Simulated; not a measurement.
# Na6Mo2O6N2, a composed functional: a self-consistent calculation at fixed positions

Program: an electronic-structure code (development build), plane waves with its own PAW datasets. The cell matches entry 1533541 of the Crystallography Open Database, at 1.022 times its volume per atom.

## Input

Lengths are in Å, energies in eV and positions fractional. Keys for the starting density, mixing and convergence are left out.

```yaml
crystal:
  lattice:
    - [7.298742, 0.0, 0.0]
    - [0.0, 6.295031, 0.0]
    - [0.0, 0.0, 5.679407]
  atoms:
    - { symbol: Na, position: [0.244, 0.3277, 0.984] }
    - { symbol: Na, position: [0.256, 0.6723, 0.484] }
    - { symbol: Na, position: [0.756, 0.3277, 0.984] }
    - { symbol: Na, position: [0.744, 0.6723, 0.484] }
    - { symbol: Mo, position: [0.0, 0.8257, 0.0] }
    - { symbol: Mo, position: [0.5, 0.1743, 0.5] }
    - { symbol: O, position: [0.2056, 0.6902, 0.8975] }
    - { symbol: O, position: [0.2944, 0.3098, 0.3975] }
    - { symbol: O, position: [0.7944, 0.6902, 0.8975] }
    - { symbol: O, position: [0.7056, 0.3098, 0.3975] }
    - { symbol: Na, position: [0.5, 0.8386, 0.981] }
    - { symbol: Na, position: [0.0, 0.1614, 0.481] }
    - { symbol: "N", position: [0.5, 0.173, 0.8194] }
    - { symbol: "N", position: [0.0, 0.827, 0.3194] }
    - { symbol: O, position: [0.0, 0.101, 0.8975] }
    - { symbol: O, position: [0.5, 0.899, 0.3975] }
kpoints:
  mp_grid: { grid: [3, 3, 3], shift: [0.5, 0.0, 0.5] }
magnetization:
  spin_polarized: false
scf:
  occupations: { method: fermi_dirac }
  lower_state_search: "off"
hamiltonian:
  pseudopotentials: { kind: paw }
  xc: { exchange: pbe, correlation: lda }
basis:
  ecutwfc: 420
```

## Result

- Free energy: -23239.4745 eV per cell, -1452.4672 eV per atom (its zero depends on the PAW datasets)
- Energy extrapolated to zero smearing: -23239.4745 eV per cell
- Valence electrons: 128
- k-points at the start of the run: 8
- Spin: not polarised

Electrons near each atom are the smooth valence density's integral over a sphere (radii in Å: Na 1.40, Mo 1.40, O 0.95, N 1.02). The spheres may overlap, only waves up to 11 Å⁻¹ are summed, and the values aren't ionic charges.

| Atom | Electrons |
|---|---|
| Na 1 | 8.40 |
| Na 2 | 8.40 |
| Na 3 | 8.40 |
| Na 4 | 8.40 |
| Mo 5 | 13.97 |
| Mo 6 | 13.97 |
| O 7 | 5.74 |
| O 8 | 5.74 |
| O 9 | 5.74 |
| O 10 | 5.74 |
| Na 11 | 8.37 |
| Na 12 | 8.37 |
| N 13 | 4.93 |
| N 14 | 4.93 |
| O 15 | 5.74 |
| O 16 | 5.74 |

Long-wave Fourier components of the smooth valence density, as its integral over the cell times exp(-iG·r), in electrons:

| h k l | d, Å | Re | Im |
|---|---|---|---|
| 0 1 0 | 6.295 | 9.45 | 0.00 |
| 1 1 0 | 4.767 | 0.00 | 11.8 |
| 1 -1 0 | 4.767 | 0.00 | -11.8 |
| 1 0 1 | 4.482 | 16.0 | 0.29 |
| 1 0 -1 | 4.482 | 16.0 | -0.29 |
| 0 1 1 | 4.217 | 0.09 | 11.3 |
| 0 1 -1 | 4.217 | -0.09 | 11.3 |
| 1 1 1 | 3.651 | 3.41 | -0.75 |
| 1 1 -1 | 3.651 | 3.41 | 0.75 |
| 1 -1 1 | 3.651 | 3.41 | -0.75 |
| 1 -1 -1 | 3.651 | 3.41 | 0.75 |
| 2 0 0 | 3.649 | 4.49 | 0.00 |
| 2 1 0 | 3.157 | 44.3 | 0.00 |
| 2 -1 0 | 3.157 | 44.3 | 0.00 |

This state isn't known to be the ground state.
